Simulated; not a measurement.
# Cr2B6Nd, PBE: a self-consistent calculation at fixed positions

Program: an electronic-structure code (development build), plane waves with its own PAW datasets. The cell is a slab in vacuum. It was generated, and needn't be a real material.

## Input

Lengths are in Å, energies in eV and positions fractional. Keys for the starting density, mixing and convergence are left out.

```yaml
crystal:
  lattice:
    - [5.541768, 0.0, 0.0]
    - [0.840482, -3.001451, 0.0]
    - [0.0, 0.0, 15.820388]
  atoms:
    - { symbol: Cr, position: [0.737462, 0.013644, 0.143716] }
    - { symbol: Cr, position: [0.09137, 0.783576, 0.047254] }
    - { symbol: B, position: [0.678334, 0.975904, 0.279464] }
    - { symbol: B, position: [0.908639, 0.399784, 0.263341] }
    - { symbol: B, position: [0.461374, 0.627676, 0.071181] }
    - { symbol: B, position: [0.336257, 0.149504, 0.147151] }
    - { symbol: B, position: [0.887222, 0.407375, 0.046117] }
    - { symbol: B, position: [0.044723, 0.336023, 0.147205] }
    - { symbol: Nd, position: [0.30766, 0.619258, 0.268384] }
kpoints:
  mp_grid: { grid: [4, 6, 1], shift: [0.0, 0.5, 0.0] }
magnetization:
  spin_polarized: false
scf:
  occupations: { method: fermi_dirac }
  lower_state_search: "off"
hamiltonian:
  pseudopotentials: { kind: paw }
  xc: pbe
basis:
  ecutwfc: 420
```

## Result

- Free energy: -15015.4235 eV per cell, -1668.3804 eV per atom (its zero depends on the PAW datasets)
- Energy extrapolated to zero smearing: -15015.1628 eV per cell
- Valence electrons: 60
- k-points at the start of the run: 12
- Spin: not polarised

Electrons near each atom are the smooth valence density's integral over a sphere (radii in Å: Cr 1.40, B 1.15, Nd 1.40). The spheres may overlap, only waves up to 11 Å⁻¹ are summed, and the values aren't ionic charges.

| Atom | Electrons |
|---|---|
| Cr 1 | 13.80 |
| Cr 2 | 14.18 |
| B 3 | 2.70 |
| B 4 | 2.69 |
| B 5 | 2.64 |
| B 6 | 3.20 |
| B 7 | 3.22 |
| B 8 | 3.42 |
| Nd 9 | 11.83 |

Long-wave Fourier components of the smooth valence density, as its integral over the cell times exp(-iG·r), in electrons:

| h k l | d, Å | Re | Im |
|---|---|---|---|
| 0 0 1 | 15.820 | 28.3 | -40.8 |
| 0 0 2 | 7.910 | -6.96 | -24.6 |
| 1 0 0 | 5.337 | 6.93 | -2.56 |
| 0 0 3 | 5.274 | -0.33 | -5.86 |
| 1 0 1 | 5.057 | 8.95 | 1.25 |
| 1 0 -1 | 5.057 | 10.5 | 0.94 |
| 1 0 2 | 4.424 | 17.0 | -5.94 |
| 1 0 -2 | 4.424 | 3.86 | 5.18 |
| 0 0 4 | 3.955 | 2.61 | -12.7 |
| 1 0 3 | 3.751 | 9.84 | -20.4 |
| 1 0 -3 | 3.751 | 0.29 | -3.54 |
| 1 0 4 | 3.178 | -7.44 | -19.2 |
| 1 0 -4 | 3.178 | 11.9 | -6.69 |
| 0 0 5 | 3.164 | -7.79 | -8.13 |

This state isn't known to be the ground state.
